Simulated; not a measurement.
# Au2Hg2As2S6F6CdTi, PBE: a self-consistent calculation at fixed positions

Program: an electronic-structure code (development build), plane waves with its own PAW datasets. The cell is a stack of two films. It was generated, and needn't be a real material.

## Input

Lengths are in Å, energies in eV and positions fractional. Keys for the starting density, mixing and convergence are left out.

```yaml
crystal:
  lattice:
    - [6.251088, -0.002068, -0.005654]
    - [-2.93191, 5.353088, 0.000457]
    - [-0.01129, -0.005115, 12.457141]
  atoms:
    - { symbol: Au, position: [0.429206, 0.256186, 0.240944] }
    - { symbol: Au, position: [0.706803, 0.435271, 0.577917] }
    - { symbol: Hg, position: [0.359309, 0.787622, 0.561577] }
    - { symbol: Hg, position: [0.772063, 0.93183, 0.224205] }
    - { symbol: As, position: [0.106224, 0.596489, 0.225469] }
    - { symbol: As, position: [0.034158, 0.127119, 0.551825] }
    - { symbol: S, position: [0.763363, 0.585151, 0.129308] }
    - { symbol: S, position: [0.040429, 0.817696, 0.463799] }
    - { symbol: S, position: [0.748813, 0.100129, 0.416226] }
    - { symbol: S, position: [0.055136, 0.277994, 0.095799] }
    - { symbol: S, position: [0.366018, 0.891877, 0.117884] }
    - { symbol: S, position: [0.35764, 0.420675, 0.455339] }
    - { symbol: F, position: [0.111143, 0.159105, 0.844556] }
    - { symbol: F, position: [0.202471, 0.729241, 0.908178] }
    - { symbol: F, position: [0.025804, 0.684028, 0.730191] }
    - { symbol: F, position: [0.716369, 0.375313, 0.857915] }
    - { symbol: F, position: [0.639902, 0.798637, 0.781947] }
    - { symbol: F, position: [0.828544, 0.855619, 0.958119] }
    - { symbol: Cd, position: [0.952115, 0.78463, 0.841999] }
    - { symbol: Ti, position: [0.276113, 0.421992, 0.686123] }
kpoints:
  mp_grid: { grid: [4, 4, 2], shift: [0.0, 0.5, 0.5] }
magnetization:
  spin_polarized: false
scf:
  occupations: { method: fermi_dirac }
  lower_state_search: "off"
hamiltonian:
  pseudopotentials: { kind: paw }
  xc: pbe
basis:
  ecutwfc: 420
```

## Result

- Free energy: -84641.2003 eV per cell, -4232.0600 eV per atom (its zero depends on the PAW datasets)
- Energy extrapolated to zero smearing: -84640.9660 eV per cell
- Valence electrons: 218
- k-points at the start of the run: 16
- Spin: not polarised

Electrons near each atom are the smooth valence density's integral over a sphere (radii in Å: Au 1.40, Hg 1.40, As 1.40, S 1.32, F 0.96, Cd 1.40, Ti 1.40). The spheres may overlap, only waves up to 11 Å⁻¹ are summed, and the values aren't ionic charges.

| Atom | Electrons |
|---|---|
| Au 1 | 17.65 |
| Au 2 | 17.62 |
| Hg 3 | 18.68 |
| Hg 4 | 18.60 |
| As 5 | 13.99 |
| As 6 | 14.30 |
| S 7 | 5.19 |
| S 8 | 5.38 |
| S 9 | 5.18 |
| S 10 | 5.03 |
| S 11 | 5.19 |
| S 12 | 5.24 |
| F 13 | 6.65 |
| F 14 | 6.65 |
| F 15 | 6.87 |
| F 16 | 6.56 |
| F 17 | 6.59 |
| F 18 | 6.72 |
| Cd 19 | 20.39 |
| Ti 20 | 10.52 |

Long-wave Fourier components of the smooth valence density, as its integral over the cell times exp(-iG·r), in electrons:

| h k l | d, Å | Re | Im |
|---|---|---|---|
| 0 0 1 | 12.457 | -17.1 | 9.13 |
| 0 0 2 | 6.229 | -22.7 | -18.7 |
| 1 0 0 | 5.482 | 24.2 | 2.28 |
| 0 1 0 | 5.352 | -0.67 | 24.9 |
| 1 -1 0 | 5.313 | 14.5 | -10.7 |
| 1 0 -1 | 5.021 | 14.7 | -6.79 |
| 1 0 1 | 5.014 | 19.5 | 29.8 |
| 0 1 -1 | 4.919 | 28.1 | 28.4 |
| 0 1 1 | 4.916 | -12.3 | 4.11 |
| 1 -1 -1 | 4.889 | -4.19 | -16.3 |
| 1 -1 1 | 4.885 | 19.0 | -2.48 |
| 0 0 3 | 4.152 | -57.9 | 61.9 |
| 1 0 -2 | 4.119 | 9.24 | -21.5 |
| 1 0 2 | 4.111 | -11.2 | 14.9 |

This state isn't known to be the ground state.
